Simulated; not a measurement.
# Ge4N4O2, r2SCAN: a self-consistent calculation at fixed positions

Program: an electronic-structure code (development build), plane waves with its own PAW datasets. The cell is a known structure type with other elements put in, at an estimated volume, with no exact symmetry. It was generated, and needn't be a real material.

## Input

Lengths are in Å, energies in eV and positions fractional. Keys for the starting density, mixing and convergence are left out.

```yaml
crystal:
  lattice:
    - [4.6307989, 2.87559634, -0.00355509]
    - [4.62185197, -2.86109274, -0.02300442]
    - [0.01454506, -0.01726615, -5.10456487]
  atoms:
    - { symbol: Ge, position: [0.319303, 0.02171, 0.64241] }
    - { symbol: Ge, position: [0.672432, 0.966184, 0.150337] }
    - { symbol: Ge, position: [0.979066, 0.668202, 0.64813] }
    - { symbol: Ge, position: [0.034062, 0.313987, 0.149773] }
    - { symbol: "N", position: [0.346389, 0.047552, 0.299239] }
    - { symbol: "N", position: [0.654842, 0.9331, 0.803474] }
    - { symbol: "N", position: [0.940198, 0.660445, 0.314445] }
    - { symbol: "N", position: [0.062133, 0.341537, 0.809723] }
    - { symbol: O, position: [0.26932, 0.734982, 0.783206] }
    - { symbol: O, position: [0.741691, 0.259518, 0.281611] }
kpoints:
  mp_grid: { grid: [4, 4, 4], shift: [0.0, 0.5, 0.5] }
magnetization:
  spin_polarized: false
scf:
  occupations: { method: fermi_dirac }
  lower_state_search: "off"
hamiltonian:
  pseudopotentials: { kind: paw }
  xc: r2scan
basis:
  ecutwfc: 500
```

## Result

- Free energy: -19888.2224 eV per cell, -1988.8222 eV per atom (its zero depends on the PAW datasets)
- Energy extrapolated to zero smearing: -19888.2224 eV per cell
- Valence electrons: 88
- k-points at the start of the run: 32
- Spin: not polarised

Electrons near each atom are the smooth valence density's integral over a sphere (radii in Å: Ge 1.40, N 1.02, O 0.95). The spheres may overlap, only waves up to 11 Å⁻¹ are summed, and the values aren't ionic charges.

| Atom | Electrons |
|---|---|
| Ge 1 | 14.32 |
| Ge 2 | 14.30 |
| Ge 3 | 14.40 |
| Ge 4 | 14.28 |
| N 5 | 5.26 |
| N 6 | 5.16 |
| N 7 | 5.22 |
| N 8 | 5.23 |
| O 9 | 5.69 |
| O 10 | 5.68 |

Long-wave Fourier components of the smooth valence density, as the integral over the cell of the density times exp(-iG·r), in electrons:

| h k l | d, Å | Re | Im |
|---|---|---|---|
| 0 0 1 | 5.104 | -0.51 | -0.40 |
| 1 0 0 | 4.882 | 14.7 | -1.18 |
| 0 1 0 | 4.869 | 15.1 | 0.82 |
| 1 1 0 | 4.626 | -30.2 | -1.55 |
| 0 1 1 | 3.539 | -17.8 | -9.80 |
| 1 0 -1 | 3.533 | -18.4 | 7.66 |
| 1 0 1 | 3.523 | 17.3 | 8.23 |
| 0 1 -1 | 3.508 | 18.1 | -6.94 |
| 1 1 1 | 3.438 | -0.45 | 0.36 |
| 1 1 -1 | 3.418 | -0.05 | -0.69 |
| 1 -1 0 | 2.868 | -22.0 | 1.10 |
| 2 1 0 | 2.720 | -28.3 | -0.19 |
| 1 2 0 | 2.713 | -28.4 | -2.62 |
| 0 0 2 | 2.552 | -26.5 | -22.1 |

This state isn't known to be the ground state.
